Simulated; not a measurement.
# Li4Cl4O8, PBE: a self-consistent calculation at fixed positions

Program: an electronic-structure code (development build), plane waves with its own PAW datasets. The cell is strained, with displaced atoms. It was generated, and needn't be a real material.

## Input

Lengths are in Å, energies in eV and positions fractional. Keys for the starting density, mixing and convergence are left out.

```yaml
crystal:
  lattice:
    - [4.684802, -0.017106, 0.091744]
    - [-0.017106, 4.693549, -0.058418]
    - [0.200067, -0.127394, 10.180636]
  atoms:
    - { symbol: Li, position: [0.218729, 0.737955, 0.254752] }
    - { symbol: Li, position: [0.74604, 0.218367, 0.749529] }
    - { symbol: Li, position: [0.775595, 0.246467, 0.255189] }
    - { symbol: Li, position: [0.246813, 0.772916, 0.73137] }
    - { symbol: Cl, position: [0.742005, 0.748267, 0.074903] }
    - { symbol: Cl, position: [0.725212, 0.737469, 0.583603] }
    - { symbol: Cl, position: [0.235152, 0.232262, 0.437852] }
    - { symbol: Cl, position: [0.267663, 0.259988, 0.938465] }
    - { symbol: O, position: [0.568529, 0.541474, 0.16269] }
    - { symbol: O, position: [0.947977, 0.582837, 0.679784] }
    - { symbol: O, position: [0.977472, 0.924796, 0.188145] }
    - { symbol: O, position: [0.578867, 0.946437, 0.634458] }
    - { symbol: O, position: [0.03018, 0.410078, 0.33342] }
    - { symbol: O, position: [0.43599, 0.421435, 0.832425] }
    - { symbol: O, position: [0.465281, 0.055138, 0.356635] }
    - { symbol: O, position: [0.057372, 0.063855, 0.829577] }
kpoints:
  mp_grid: { grid: [4, 4, 2], shift: [0.5, 0.5, 0.0] }
magnetization:
  spin_polarized: false
scf:
  occupations: { method: fermi_dirac }
  lower_state_search: "off"
hamiltonian:
  pseudopotentials: { kind: paw }
  xc: pbe
basis:
  ecutwfc: 420
```

## Result

- Free energy: -9663.4182 eV per cell, -603.9636 eV per atom (its zero depends on the PAW datasets)
- Energy extrapolated to zero smearing: -9663.4157 eV per cell
- Valence electrons: 88
- k-points at the start of the run: 16
- Spin: not polarised

Electrons near each atom are the smooth valence density's integral over a sphere (radii in Å: Li 1.40, Cl 1.28, O 0.95). The spheres may overlap, only waves up to 11 Å⁻¹ are summed, and the values aren't ionic charges.

| Atom | Electrons |
|---|---|
| Li 1 | 4.32 |
| Li 2 | 3.83 |
| Li 3 | 4.59 |
| Li 4 | 3.99 |
| Cl 5 | 6.93 |
| Cl 6 | 8.62 |
| Cl 7 | 7.04 |
| Cl 8 | 7.06 |
| O 9 | 5.80 |
| O 10 | 5.74 |
| O 11 | 5.61 |
| O 12 | 6.35 |
| O 13 | 5.69 |
| O 14 | 5.84 |
| O 15 | 5.77 |
| O 16 | 5.62 |

Long-wave Fourier components of the smooth valence density, as its integral over the cell times exp(-iG·r), in electrons:

| h k l | d, Å | Re | Im |
|---|---|---|---|
| 0 0 1 | 10.172 | -2.33 | 0.07 |
| 0 0 2 | 5.086 | -16.4 | -0.61 |
| 0 1 0 | 4.692 | 1.10 | -1.01 |
| 1 0 0 | 4.682 | 0.89 | 1.14 |
| 1 0 1 | 4.318 | 1.11 | -2.72 |
| 0 1 -1 | 4.302 | -2.97 | -0.57 |
| 0 1 1 | 4.221 | -3.73 | -0.45 |
| 1 0 -1 | 4.191 | -0.13 | 0.11 |
| 1 0 2 | 3.514 | 15.4 | 0.07 |
| 0 1 -2 | 3.492 | -24.5 | -2.38 |
| 0 1 2 | 3.407 | 26.6 | 0.06 |
| 0 0 3 | 3.391 | 0.60 | 0.78 |
| 1 0 -2 | 3.380 | -27.7 | -2.83 |
| 1 -1 0 | 3.325 | 11.6 | -1.73 |

This state isn't known to be the ground state.
